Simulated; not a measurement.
# P6S6, r2SCAN: a self-consistent calculation at fixed positions

Program: an electronic-structure code (development build), plane waves with its own PAW datasets. The cell is a slab in vacuum. It was generated, and needn't be a real material.

## Input

Lengths are in Å, energies in eV and positions fractional. Keys for the starting density, mixing and convergence are left out.

```yaml
crystal:
  lattice:
    - [16.90177, 0.0, 0.0]
    - [0.172234, -3.913204, 0.0]
    - [0.0, 0.0, 19.42294617]
  atoms:
    - { symbol: P, position: [0.248263, 0.918271, 0.5518369] }
    - { symbol: P, position: [0.75134, 0.487208, 0.50320148] }
    - { symbol: P, position: [0.895045, 0.949382, 0.55789406] }
    - { symbol: P, position: [0.394303, 0.446141, 0.49849973] }
    - { symbol: P, position: [0.106326, 0.446316, 0.49956977] }
    - { symbol: P, position: [0.608827, 0.926524, 0.55302775] }
    - { symbol: S, position: [0.748557, 0.975991, 0.56237329] }
    - { symbol: S, position: [0.250595, 0.396212, 0.48741908] }
    - { symbol: S, position: [0.935414, 0.918666, 0.43762671] }
    - { symbol: S, position: [0.437677, 0.92984, 0.43874852] }
    - { symbol: S, position: [0.062427, 0.924126, 0.43995354] }
    - { symbol: S, position: [0.564283, 0.940013, 0.43776909] }
kpoints:
  mp_grid: { grid: [1, 5, 1], shift: [0.5, 0.5, 0.0] }
magnetization:
  spin_polarized: false
scf:
  occupations: { method: gaussian, width: 0.0821 }
  lower_state_search: "off"
hamiltonian:
  pseudopotentials: { kind: paw }
  xc: r2scan
efield:
  axis: 3
  dipole_correction: true
  amplitude: -0.085
basis:
  ecutwfc: 500
```

## Result

- Free energy: -9980.0568 eV per cell, -831.6714 eV per atom (its zero depends on the PAW datasets)
- Energy extrapolated to zero smearing: -9980.0335 eV per cell
- Valence electrons: 66
- k-points at the start of the run: 3
- Spin: not polarised

Electrons near each atom are the smooth valence density's integral over a sphere (radii in Å: P 1.39, S 1.32). The spheres may overlap, only waves up to 11 Å⁻¹ are summed, and the values aren't ionic charges.

| Atom | Electrons |
|---|---|
| P 1 | 4.21 |
| P 2 | 4.22 |
| P 3 | 3.98 |
| P 4 | 4.16 |
| P 5 | 4.18 |
| P 6 | 4.07 |
| S 7 | 5.39 |
| S 8 | 5.31 |
| S 9 | 5.17 |
| S 10 | 5.29 |
| S 11 | 5.29 |
| S 12 | 5.21 |

Long-wave Fourier components of the smooth valence density, as its integral over the cell times exp(-iG·r), in electrons:

| h k l | d, Å | Re | Im |
|---|---|---|---|
| 0 0 1 | 19.423 | -61.4 | -2.10 |
| 1 0 0 | 16.885 | 0.07 | 0.17 |
| 1 0 1 | 12.743 | -3.14 | 0.55 |
| 1 0 -1 | 12.743 | 3.05 | 0.17 |
| 0 0 2 | 9.711 | 49.0 | 3.70 |
| 2 0 0 | 8.443 | -0.33 | -0.13 |
| 1 0 2 | 8.418 | 5.42 | -2.05 |
| 1 0 -2 | 8.418 | -5.48 | -1.45 |
| 2 0 1 | 7.743 | 0.89 | -7.69 |
| 2 0 -1 | 7.743 | 0.84 | 8.02 |
| 0 0 3 | 6.474 | -32.5 | -4.45 |
| 2 0 2 | 6.372 | -2.33 | 13.4 |
| 2 0 -2 | 6.372 | -2.21 | -13.9 |
| 1 0 3 | 6.045 | -6.49 | 3.76 |

This state isn't known to be the ground state.
